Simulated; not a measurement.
# Ir2CB2Ce, B3LYP: a self-consistent calculation at fixed positions

Program: an electronic-structure code (development build), plane waves with its own PAW datasets. The cell is strained, with displaced atoms. It was generated, and needn't be a real material.

## Input

Lengths are in Å, energies in eV and positions fractional. Keys for the starting density, mixing and convergence are left out.

```yaml
crystal:
  lattice:
    - [0.041058, 3.897844, 0.076484]
    - [3.87851, 0.041058, -0.04356]
    - [2.018391, 1.866549, -5.0927]
  atoms:
    - { symbol: Ir, position: [0.754572, 0.277984, 0.50105], spin: 1.0 }
    - { symbol: Ir, position: [0.24644, 0.772901, 0.515449], spin: 1.0 }
    - { symbol: C, position: [0.997497, 0.038644, 0.999455] }
    - { symbol: B, position: [0.118072, 0.089975, 0.714461] }
    - { symbol: B, position: [0.839126, 0.848919, 0.298665] }
    - { symbol: Ce, position: [0.48267, 0.507294, 0.001226], spin: 1.0 }
kpoints:
  mp_grid: { grid: [5, 5, 4], shift: [0, 0, 0] }
magnetization:
  spin_polarized: true
scf:
  occupations: { method: fermi_dirac }
hamiltonian:
  pseudopotentials: { kind: paw }
  xc: b3lyp
basis:
  ecutwfc: 420
```

## Result

- Free energy: -31055.4742 eV per cell, -5175.9124 eV per atom (its zero depends on the PAW datasets)
- Energy extrapolated to zero smearing: -31055.4630 eV per cell
- Valence electrons: 56
- k-points at the start of the run: 51
- Spin: collinear
- Total spin moment of the cell: about 0.8 μB

Electrons near each atom are the smooth valence density's integral over a sphere (radii in Å: Ir 1.40, C 1.06, B 1.15, Ce 1.40). The spheres may overlap, only waves up to 11 Å⁻¹ are summed, and the values aren't ionic charges. The spin moments are the program's own, from other spheres that don't overlap.

| Atom | Electrons | Spin moment, μB |
|---|---|---|
| Ir 1 | 16.42 | -0.03 |
| Ir 2 | 16.48 | -0.02 |
| C 3 | 4.16 | -0.04 |
| B 4 | 3.71 | 0.00 |
| B 5 | 3.45 | 0.01 |
| Ce 6 | 9.33 | 0.84 |

Long-wave Fourier components of the smooth valence density, as its integral over the cell times exp(-iG·r), in electrons:

| h k l | d, Å | Re | Im |
|---|---|---|---|
| 0 0 1 | 5.105 | -17.5 | 1.46 |
| 1 0 0 | 3.689 | -0.30 | -0.33 |
| 0 1 1 | 3.653 | -2.33 | 0.03 |
| 0 1 0 | 3.597 | -1.04 | 0.09 |
| 1 0 1 | 3.591 | -0.59 | -0.39 |
| 1 1 1 | 2.778 | -9.56 | 4.49 |
| 1 -1 0 | 2.718 | -9.58 | -1.88 |
| 1 0 -1 | 2.615 | -4.56 | -0.78 |
| 0 1 2 | 2.588 | -2.19 | -0.83 |
| 0 0 2 | 2.553 | 19.9 | -1.60 |
| 0 1 -1 | 2.529 | -1.93 | -0.87 |
| 1 0 2 | 2.513 | -4.12 | -0.22 |
| 1 1 0 | 2.453 | 20.3 | -2.93 |
| 1 -1 -1 | 2.445 | 19.4 | 4.28 |

This state isn't known to be the ground state. A hybrid can settle in a wrong state on a partly filled d or f shell, so these values are doubtful.
